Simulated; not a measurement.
# Se4SnCdAg2, PBE0: a self-consistent calculation at fixed positions

Program: an electronic-structure code (development build), plane waves with its own PAW datasets. The cell is a known structure type with other elements put in, at an estimated volume. It was generated, and needn't be a real material.

## Input

Lengths are in Å, energies in eV and positions fractional. Keys for the starting density, mixing and convergence are left out.

```yaml
crystal:
  lattice:
    - [0.0, 5.891638, 0.0]
    - [5.891638, 0.0, 0.0]
    - [2.945819, 2.945819, -5.75858]
  atoms:
    - { symbol: Se, position: [0.39975, 0.39975, 0.7247] }
    - { symbol: Se, position: [0.60025, 0.12445, 0.2753] }
    - { symbol: Se, position: [0.87555, 0.87555, 0.7247] }
    - { symbol: Se, position: [0.12445, 0.60025, 0.2753] }
    - { symbol: Sn, position: [0.5, 0.5, 0.0] }
    - { symbol: Cd, position: [0.0, 0.0, 0.0] }
    - { symbol: Ag, position: [0.75, 0.25, 0.5] }
    - { symbol: Ag, position: [0.25, 0.75, 0.5] }
kpoints:
  mp_grid: { grid: [2, 2, 2], shift: [0, 0, 0] }
magnetization:
  spin_polarized: false
scf:
  occupations: { method: fermi_dirac }
hamiltonian:
  pseudopotentials: { kind: paw }
  xc: pbe0
basis:
  ecutwfc: 420
```

## Result

The hybrid ran on the mesh above. Its free energy and density were then corrected to a 4×4×3 mesh, by adding the change that a PBE run showed between the two meshes.

- Free energy: -51355.6883 eV per cell, -6419.4610 eV per atom (its zero depends on the PAW datasets)
- Valence electrons: 136
- k-points at the start of the run: 4
- Spin: not polarised

Electrons near each atom are the smooth valence density's integral over a sphere (radii in Å: Se 1.40, Sn 1.40, Cd 1.40, Ag 1.40). The spheres may overlap, only waves up to 11 Å⁻¹ are summed, and the values aren't ionic charges.

| Atom | Electrons |
|---|---|
| Se 1 | 15.23 |
| Se 2 | 15.23 |
| Se 3 | 15.23 |
| Se 4 | 15.23 |
| Sn 5 | 12.32 |
| Cd 6 | 18.67 |
| Ag 7 | 18.40 |
| Ag 8 | 18.40 |

Long-wave Fourier components of the smooth valence density, as its integral over the cell times exp(-iG·r), in electrons:

| h k l | d, Å | Re | Im |
|---|---|---|---|
| 0 0 1 | 5.759 | -13.4 | 0.00 |
| 0 1 0 | 5.245 | 3.22 | 0.00 |
| 0 1 1 | 5.245 | 3.22 | 0.00 |
| 1 0 0 | 5.245 | 3.22 | 0.00 |
| 1 0 1 | 5.245 | 3.22 | 0.00 |
| 1 1 1 | 4.166 | -4.20 | 0.00 |
| 1 -1 0 | 4.166 | -4.19 | 0.00 |
| 1 1 0 | 3.375 | 50.6 | 46.0 |
| 1 1 2 | 3.375 | 50.6 | -46.0 |
| 1 -1 1 | 3.375 | 50.6 | 46.0 |
| 1 -1 -1 | 3.375 | 50.6 | -46.0 |
| 0 1 2 | 3.216 | 8.54 | 0.00 |
| 0 1 -1 | 3.216 | 8.54 | 0.00 |
| 1 0 2 | 3.216 | 8.54 | 0.00 |

This state isn't known to be the ground state.
